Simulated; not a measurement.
# Yb2Pb2Pt2, PBE +U: a self-consistent calculation at fixed positions

Program: an electronic-structure code (development build), plane waves with its own PAW datasets. The cell is a known structure type with other elements put in, at an estimated volume. It was generated, and needn't be a real material.

## Input

Lengths are in Å, energies in eV and positions fractional. Keys for the starting density, mixing and convergence are left out.

```yaml
crystal:
  lattice:
    - [3.41084619, 3.41084619, 6.82169238]
    - [6.82169238, 3.41084619, 3.41084619]
    - [3.41084619, 6.82169238, 3.41084619]
  atoms:
    - { symbol: Yb, position: [0.125, 0.125, 0.125] }
    - { symbol: Yb, position: [0.625, 0.625, 0.625] }
    - { symbol: Pb, position: [0.25, 0.25, 0.25] }
    - { symbol: Pb, position: [0.75, 0.75, 0.75] }
    - { symbol: Pt, position: [0.0, 0.0, 0.0] }
    - { symbol: Pt, position: [0.5, 0.5, 0.5] }
kpoints:
  mp_grid: { grid: [5, 5, 5], shift: [0.0, 0.0, 0.0] }
magnetization:
  spin_polarized: true
scf:
  occupations: { method: fermi_dirac, width: 0.0108 }
hamiltonian:
  pseudopotentials: { kind: paw }
  xc: pbe
  hubbard:
    projectors: all-electron-ortho-atomic
    sites: [{ species: Yb, l: f, u_eff: 6.76 }]
basis:
  ecutwfc: 420
```

## Result

- Free energy: -76448.0524 eV per cell, -12741.3421 eV per atom (its zero depends on the PAW datasets)
- Energy extrapolated to zero smearing: -76448.0520 eV per cell
- Valence electrons: 112
- k-points at the start of the run: 19
- Spin: collinear, with every site's spin moment under 0.01 μB

Electrons near each atom are the smooth valence density's integral over a sphere (radii in Å: Yb 1.40, Pb 1.40, Pt 1.40). The spheres may overlap, only waves up to 11 Å⁻¹ are summed, and the values aren't ionic charges.

| Atom | Electrons |
|---|---|
| Yb 1 | 22.32 |
| Yb 2 | 22.32 |
| Pb 3 | 12.06 |
| Pb 4 | 12.06 |
| Pt 5 | 16.83 |
| Pt 6 | 16.83 |

Long-wave Fourier components of the smooth valence density, as the integral over the cell of the density times exp(-iG·r), in electrons:

| h k l | d, Å | Re | Im |
|---|---|---|---|
| 0 1 1 | 3.938 | 7.87 | -37.7 |
| 1 0 1 | 3.938 | 7.87 | -37.7 |
| 1 1 0 | 3.938 | 7.87 | -37.7 |
| 2 2 2 | 3.938 | 7.87 | 37.7 |
| 1 1 2 | 3.411 | 5.58 | 0.00 |
| 2 1 1 | 3.411 | 5.58 | 0.00 |
| 1 2 1 | 3.411 | 5.58 | 0.00 |
| 0 1 -1 | 2.412 | 56.9 | 0.00 |
| 1 -1 0 | 2.412 | 56.9 | 0.00 |
| 3 2 3 | 2.412 | 56.9 | 0.00 |
| 1 0 -1 | 2.412 | 56.9 | 0.00 |
| 2 3 3 | 2.412 | 56.9 | 0.00 |
| 3 3 2 | 2.412 | 56.9 | 0.00 |
| 0 0 2 | 2.057 | 4.42 | -24.6 |

This state isn't known to be the ground state.
